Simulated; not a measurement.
# Mg4Bi4Ca2, r2SCAN: a self-consistent calculation at fixed positions

Program: an electronic-structure code (development build), plane waves with its own PAW datasets. The cell is a slab in vacuum. It was generated, and needn't be a real material.

## Input

Lengths are in Å, energies in eV and positions fractional. Keys for the starting density, mixing and convergence are left out.

```yaml
crystal:
  lattice:
    - [4.773172, 0.0, 0.0]
    - [0.337685, -7.897446, 0.0]
    - [0.0, 0.0, 20.980528]
  atoms:
    - { symbol: Mg, position: [0.416068, 0.62267, 0.101351] }
    - { symbol: Mg, position: [0.943153, 0.608278, 0.301129] }
    - { symbol: Mg, position: [0.928546, 0.356115, 0.16721] }
    - { symbol: Mg, position: [0.456396, 0.34586, 0.367747] }
    - { symbol: Bi, position: [0.427142, 0.231791, 0.101956] }
    - { symbol: Bi, position: [0.954872, 0.215934, 0.300532] }
    - { symbol: Bi, position: [0.933741, 0.735496, 0.167325] }
    - { symbol: Bi, position: [0.454042, 0.736547, 0.368632] }
    - { symbol: Ca, position: [0.921589, 0.996742, 0.03572] }
    - { symbol: Ca, position: [0.442692, 0.987787, 0.233271] }
kpoints:
  mp_grid: { grid: [4, 3, 1], shift: [0.5, 0.0, 0.0] }
magnetization:
  spin_polarized: false
scf:
  occupations: { method: methfessel_paxton, width: 0.0497 }
  lower_state_search: "off"
hamiltonian:
  pseudopotentials: { kind: paw }
  xc: r2scan
basis:
  ecutwfc: 500
```

## Result

- Free energy: -60995.7503 eV per cell, -6099.5750 eV per atom (its zero depends on the PAW datasets)
- Energy extrapolated to zero smearing: -60995.7494 eV per cell
- Valence electrons: 120
- k-points at the start of the run: 6
- Spin: not polarised

Electrons near each atom are the smooth valence density's integral over a sphere (radii in Å: Mg 1.40, Bi 1.40, Ca 1.40). The spheres may overlap, only waves up to 11 Å⁻¹ are summed, and the values aren't ionic charges.

| Atom | Electrons |
|---|---|
| Mg 1 | 8.76 |
| Mg 2 | 8.80 |
| Mg 3 | 8.81 |
| Mg 4 | 8.70 |
| Bi 5 | 12.99 |
| Bi 6 | 12.99 |
| Bi 7 | 13.02 |
| Bi 8 | 12.87 |
| Ca 9 | 8.26 |
| Ca 10 | 8.31 |

Long-wave Fourier components of the smooth valence density, as its integral over the cell times exp(-iG·r), in electrons:

| h k l | d, Å | Re | Im |
|---|---|---|---|
| 0 0 1 | 20.980 | 18.1 | -89.8 |
| 0 0 2 | 10.490 | -27.1 | -11.5 |
| 0 1 0 | 7.897 | -5.29 | -1.39 |
| 0 1 1 | 7.391 | 6.53 | 2.88 |
| 0 1 -1 | 7.391 | 8.19 | -11.3 |
| 0 0 3 | 6.994 | 10.1 | -18.8 |
| 0 1 2 | 6.309 | 2.48 | -3.55 |
| 0 1 -2 | 6.309 | 7.69 | 3.72 |
| 0 0 4 | 5.245 | -29.5 | -19.9 |
| 0 1 3 | 5.236 | 4.24 | 3.34 |
| 0 1 -3 | 5.236 | 2.52 | -12.7 |
| 1 0 0 | 4.769 | -0.15 | 0.43 |
| 1 0 1 | 4.650 | 8.73 | -2.15 |
| 1 0 -1 | 4.650 | 5.55 | 5.12 |

This state isn't known to be the ground state.
